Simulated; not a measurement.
# Te2Cl8Sm4, r2SCAN: a self-consistent calculation at fixed positions

Program: an electronic-structure code (development build), plane waves with its own PAW datasets. The cell is a known structure type with other elements put in, then strained and with its atoms displaced. It was generated, and needn't be a real material.

## Input

Lengths are in Å, energies in eV and positions fractional. Keys for the starting density, mixing and convergence are left out.

```yaml
crystal:
  lattice:
    - [-0.067189, 6.523208, -5.6e-05]
    - [7.772515, -3.341452, -0.093972]
    - [1.088284, -0.01028, -7.128586]
  atoms:
    - { symbol: Te, position: [0.936529, 0.019724, 0.750039] }
    - { symbol: Te, position: [0.086886, 0.987647, 0.272909] }
    - { symbol: Cl, position: [0.277008, 0.820519, 0.918526] }
    - { symbol: Cl, position: [0.484683, 0.17139, 0.567392] }
    - { symbol: Cl, position: [0.65883, 0.155921, 0.075537] }
    - { symbol: Cl, position: [0.519871, 0.818395, 0.43673] }
    - { symbol: Cl, position: [0.138153, 0.424209, 0.675668] }
    - { symbol: Cl, position: [0.69453, 0.542381, 0.810917] }
    - { symbol: Cl, position: [0.851262, 0.543863, 0.324536] }
    - { symbol: Cl, position: [0.32379, 0.45123, 0.148087] }
    - { symbol: Sm, position: [0.31169, 0.197112, 0.929635] }
    - { symbol: Sm, position: [0.11628, 0.80221, 0.586587] }
    - { symbol: Sm, position: [0.673441, 0.786617, 0.082187] }
    - { symbol: Sm, position: [0.862107, 0.200334, 0.431818] }
kpoints:
  mp_grid: { grid: [3, 3, 3], shift: [0.0, 0.5, 0.0] }
magnetization:
  spin_polarized: false
scf:
  occupations: { method: fermi_dirac }
  lower_state_search: standard
hamiltonian:
  pseudopotentials: { kind: paw }
  xc: r2scan
basis:
  ecutwfc: 500
```

## Result

- Free energy: -55698.7300 eV per cell, -3978.4807 eV per atom (its zero depends on the PAW datasets)
- Energy extrapolated to zero smearing: -55698.3272 eV per cell
- Valence electrons: 152
- k-points at the start of the run: 14
- Spin: not polarised

Electrons near each atom are the smooth valence density's integral over a sphere (radii in Å: Te 1.40, Cl 1.28, Sm 1.40). The spheres may overlap, only waves up to 11 Å⁻¹ are summed, and the values aren't ionic charges.

| Atom | Electrons |
|---|---|
| Te 1 | 14.49 |
| Te 2 | 14.48 |
| Cl 3 | 6.28 |
| Cl 4 | 6.30 |
| Cl 5 | 6.28 |
| Cl 6 | 6.25 |
| Cl 7 | 6.22 |
| Cl 8 | 6.22 |
| Cl 9 | 6.22 |
| Cl 10 | 6.25 |
| Sm 11 | 13.70 |
| Sm 12 | 13.73 |
| Sm 13 | 13.57 |
| Sm 14 | 13.67 |

Long-wave Fourier components of the smooth valence density, as its integral over the cell times exp(-iG·r), in electrons:

| h k l | d, Å | Re | Im |
|---|---|---|---|
| 0 1 0 | 7.635 | 33.4 | -1.13 |
| 0 0 1 | 7.115 | -1.99 | 1.79 |
| 1 -1 0 | 6.043 | 19.3 | -3.94 |
| 1 0 0 | 5.954 | 18.4 | -1.25 |
| 0 1 1 | 5.688 | 0.05 | 1.00 |
| 0 1 -1 | 4.828 | -5.72 | 0.03 |
| 1 -1 -1 | 4.759 | 16.8 | -0.47 |
| 1 0 1 | 4.717 | -13.2 | 1.18 |
| 1 -1 1 | 4.467 | 28.0 | 0.59 |
| 1 0 -1 | 4.429 | -32.6 | -7.23 |
| 1 -2 0 | 4.053 | 7.07 | -3.22 |
| 1 1 0 | 3.974 | 13.4 | -2.61 |
| 0 2 0 | 3.817 | -7.56 | -1.95 |
| 1 -2 -1 | 3.736 | 35.7 | 4.63 |

This state isn't known to be the ground state.
